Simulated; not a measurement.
# Ru6Tm2B4, PBE +U: a self-consistent calculation at fixed positions

Program: an electronic-structure code (development build), plane waves with its own PAW datasets. The cell matches entry 1510823 of the Crystallography Open Database, at 1.005 times its volume per atom.

## Input

Lengths are in Å, energies in eV and positions fractional. Keys for the starting density, mixing and convergence are left out.

```yaml
crystal:
  lattice:
    - [10.94055125, 0.0, 0.0]
    - [-2.73513781, 4.73739292, 0.0]
    - [0.0, 0.0, 3.01711595]
  atoms:
    - { symbol: Ru, position: [0.25, 0.0, 0.5], spin: 2.0 }
    - { symbol: Ru, position: [0.75, 0.0, 0.5], spin: 2.0 }
    - { symbol: Ru, position: [0.25, 0.5, 0.5], spin: 2.0 }
    - { symbol: Ru, position: [0.75, 0.5, 0.5], spin: 2.0 }
    - { symbol: Ru, position: [0.0, 0.5, 0.5], spin: 2.0 }
    - { symbol: Ru, position: [0.5, 0.5, 0.5], spin: 2.0 }
    - { symbol: Tm, position: [0.0, 0.0, 0.0], spin: 2.0 }
    - { symbol: Tm, position: [0.5, 0.0, 0.0], spin: 2.0 }
    - { symbol: B, position: [0.16665, 0.6667, 0.0] }
    - { symbol: B, position: [0.66665, 0.6667, 0.0] }
    - { symbol: B, position: [0.3333, 0.3333, 0.0] }
    - { symbol: B, position: [0.8333, 0.3333, 0.0] }
kpoints:
  mp_grid: { grid: [2, 4, 6], shift: [0.0, 0.0, 0.5] }
magnetization:
  spin_polarized: true
scf:
  occupations: { method: gaussian, width: 0.0675 }
hamiltonian:
  pseudopotentials: { kind: paw }
  xc: pbe
  hubbard:
    projectors: all-electron-ortho-atomic
    sites:
      - { species: Ru, l: d, u_eff: 2.26 }
      - { species: Tm, l: f, u_eff: 3.03 }
basis:
  ecutwfc: 420
```

## Result

- Free energy: -61709.1960 eV per cell, -5142.4330 eV per atom (its zero depends on the PAW datasets)
- Energy extrapolated to zero smearing: -61709.1904 eV per cell
- Valence electrons: 154
- k-points at the start of the run: 24 (the crystal's symmetry wasn't imposed)
- Spin: collinear
- Total spin moment of the cell: about 3.4 μB

Electrons near each atom are the smooth valence density's integral over a sphere (radii in Å: Ru 1.40, Tm 1.40, B 1.15). The spheres may overlap, only waves up to 11 Å⁻¹ are summed, and the values aren't ionic charges. The spin moments are the program's own, from other spheres that don't overlap.

| Atom | Electrons | Spin moment, μB |
|---|---|---|
| Ru 1 | 15.59 | 0.00 |
| Ru 2 | 15.59 | 0.00 |
| Ru 3 | 15.59 | 0.00 |
| Ru 4 | 15.59 | 0.00 |
| Ru 5 | 15.59 | -0.01 |
| Ru 6 | 15.59 | -0.01 |
| Tm 7 | 20.85 | 1.71 |
| Tm 8 | 20.85 | 1.71 |
| B 9 | 3.15 | 0.00 |
| B 10 | 3.15 | 0.00 |
| B 11 | 3.15 | 0.00 |
| B 12 | 3.15 | 0.00 |

Long-wave Fourier components of the smooth valence density, as its integral over the cell times exp(-iG·r), in electrons:

| h k l | d, Å | Re | Im |
|---|---|---|---|
| 2 0 0 | 4.737 | 8.15 | 0.00 |
| 2 -1 0 | 4.737 | 8.15 | 0.00 |
| 0 1 0 | 4.737 | 8.15 | 0.00 |
| 0 0 1 | 3.017 | -21.3 | 0.00 |
| 4 -1 0 | 2.735 | 16.2 | 0.00 |
| 2 1 0 | 2.735 | 16.2 | 0.00 |
| 2 -2 0 | 2.735 | 16.1 | 0.00 |
| 2 0 1 | 2.545 | 42.4 | 0.00 |
| 2 0 -1 | 2.545 | 42.4 | 0.00 |
| 2 -1 1 | 2.545 | 42.4 | 0.00 |
| 2 -1 -1 | 2.545 | 42.4 | 0.00 |
| 0 1 1 | 2.545 | 42.4 | 0.00 |
| 0 1 -1 | 2.545 | 42.4 | 0.00 |
| 4 0 0 | 2.369 | 69.4 | 0.00 |

This state isn't known to be the ground state. An open f shell has many self-consistent states, and a run often ends in a higher one.
